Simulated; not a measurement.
# F6Rb2Cr, PBE: a self-consistent calculation at fixed positions

Program: an electronic-structure code (development build), plane waves with its own PAW datasets. The cell is a known structure type with other elements put in, at an estimated volume. It was generated, and needn't be a real material.

## Input

Lengths are in Å, energies in eV and positions fractional. Keys for the starting density, mixing and convergence are left out.

```yaml
crystal:
  lattice:
    - [6.035648, 0.0, 0.0]
    - [-3.017824, 5.227028, 0.0]
    - [0.0, 0.0, 4.722699]
  atoms:
    - { symbol: F, position: [0.167, 0.833, 0.206] }
    - { symbol: F, position: [0.167, 0.334, 0.206] }
    - { symbol: F, position: [0.666, 0.833, 0.206] }
    - { symbol: F, position: [0.833, 0.167, 0.794] }
    - { symbol: F, position: [0.334, 0.167, 0.794] }
    - { symbol: F, position: [0.833, 0.666, 0.794] }
    - { symbol: Rb, position: [0.3333, 0.6667, 0.691] }
    - { symbol: Rb, position: [0.6667, 0.3333, 0.309] }
    - { symbol: Cr, position: [0.0, 0.0, 0.0], spin: 3.0 }
kpoints:
  mp_grid: { grid: [4, 4, 4], shift: [0.0, 0.0, 0.0] }
magnetization:
  spin_polarized: true
scf:
  occupations: { method: fermi_dirac }
hamiltonian:
  pseudopotentials: { kind: paw }
  xc: pbe
basis:
  ecutwfc: 420
```

## Result

- Free energy: -14769.4345 eV per cell, -1641.0483 eV per atom (its zero depends on the PAW datasets)
- Energy extrapolated to zero smearing: -14769.3446 eV per cell
- Valence electrons: 74
- k-points at the start of the run: 24
- Spin: collinear
- Total spin moment of the cell: about 2.0 μB

Electrons near each atom are the smooth valence density's integral over a sphere (radii in Å: F 0.96, Rb 1.40, Cr 1.40). The spheres may overlap, only waves up to 11 Å⁻¹ are summed, and the values aren't ionic charges. The spin moments are the program's own, from other spheres that don't overlap.

| Atom | Electrons | Spin moment, μB |
|---|---|---|
| F 1 | 6.64 | -0.02 |
| F 2 | 6.64 | -0.02 |
| F 3 | 6.64 | -0.02 |
| F 4 | 6.64 | -0.02 |
| F 5 | 6.64 | -0.02 |
| F 6 | 6.64 | -0.02 |
| Rb 7 | 7.45 | 0.00 |
| Rb 8 | 7.45 | 0.00 |
| Cr 9 | 13.47 | 1.82 |

Long-wave Fourier components of the smooth valence density, as the integral over the cell of the density times exp(-iG·r), in electrons:

| h k l | d, Å | Re | Im |
|---|---|---|---|
| 0 1 0 | 5.227 | 11.4 | 0.00 |
| 1 0 0 | 5.227 | 11.4 | 0.00 |
| 1 -1 0 | 5.227 | 11.4 | 0.00 |
| 0 0 1 | 4.723 | 17.2 | 0.00 |
| 1 0 1 | 3.504 | 11.5 | 0.00 |
| 1 0 -1 | 3.504 | 15.0 | 0.00 |
| 0 1 1 | 3.504 | 15.0 | 0.00 |
| 0 1 -1 | 3.504 | 11.5 | 0.00 |
| 1 -1 1 | 3.504 | 15.1 | 0.00 |
| 1 -1 -1 | 3.504 | 11.5 | 0.00 |
| 1 1 0 | 3.018 | 6.51 | 0.00 |
| 1 -2 0 | 3.018 | 6.51 | 0.00 |
| 2 -1 0 | 3.018 | 6.51 | 0.00 |
| 0 2 0 | 2.614 | -10.2 | 0.00 |

This state isn't known to be the ground state.
